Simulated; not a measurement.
# RbCdBr3, a composed functional: a self-consistent calculation at fixed positions

Program: an electronic-structure code (development build), plane waves with its own PAW datasets. The cell is a known structure type with other elements put in, at an estimated volume. It was generated, and needn't be a real material.

## Input

Lengths are in Å, energies in eV and positions fractional. Keys for the starting density, mixing and convergence are left out.

```yaml
crystal:
  lattice:
    - [5.285177, 0.0, 0.0]
    - [0.0, 5.285177, 0.0]
    - [0.0, 0.0, 5.285177]
  atoms:
    - { symbol: Rb, position: [0.0, 0.0, 0.0] }
    - { symbol: Cd, position: [0.5, 0.5, 0.5] }
    - { symbol: Br, position: [0.0, 0.5, 0.5] }
    - { symbol: Br, position: [0.5, 0.0, 0.5] }
    - { symbol: Br, position: [0.5, 0.5, 0.0] }
kpoints:
  mp_grid: { grid: [4, 4, 4], shift: [0.5, 0.5, 0.5] }
magnetization:
  spin_polarized: false
scf:
  occupations: { method: fermi_dirac }
  lower_state_search: "off"
hamiltonian:
  pseudopotentials: { kind: paw }
  xc:
    exchange: { pbe: { weight: 1.0, kappa: 0.886, mu: 0.1243 } }
    correlation: lda
basis:
  ecutwfc: 420
```

## Result

- Free energy: -19800.7709 eV per cell, -3960.1542 eV per atom (its zero depends on the PAW datasets)
- Energy extrapolated to zero smearing: -19800.7709 eV per cell
- Valence electrons: 50
- k-points at the start of the run: 4
- Spin: not polarised

Electrons near each atom are the smooth valence density's integral over a sphere (radii in Å: Rb 1.40, Cd 1.40, Br 1.40). The spheres may overlap, only waves up to 11 Å⁻¹ are summed, and the values aren't ionic charges.

| Atom | Electrons |
|---|---|
| Rb 1 | 7.44 |
| Cd 2 | 18.77 |
| Br 3 | 6.19 |
| Br 4 | 6.19 |
| Br 5 | 6.19 |

Long-wave Fourier components of the smooth valence density, as the integral over the cell of the density times exp(-iG·r), in electrons:

| h k l | d, Å | Re | Im |
|---|---|---|---|
| 0 0 1 | 5.285 | -15.8 | 0.00 |
| 0 1 0 | 5.285 | -15.8 | 0.00 |
| 1 0 0 | 5.285 | -15.8 | 0.00 |
| 0 1 1 | 3.737 | 16.3 | 0.00 |
| 0 1 -1 | 3.737 | 16.3 | 0.00 |
| 1 0 1 | 3.737 | 16.3 | 0.00 |
| 1 0 -1 | 3.737 | 16.3 | 0.00 |
| 1 1 0 | 3.737 | 16.3 | 0.00 |
| 1 -1 0 | 3.737 | 16.3 | 0.00 |
| 1 1 1 | 3.051 | -0.34 | 0.00 |
| 1 1 -1 | 3.051 | -0.34 | 0.00 |
| 1 -1 1 | 3.051 | -0.34 | 0.00 |
| 1 -1 -1 | 3.051 | -0.34 | 0.00 |
| 0 0 2 | 2.643 | 22.4 | 0.00 |

This state isn't known to be the ground state.
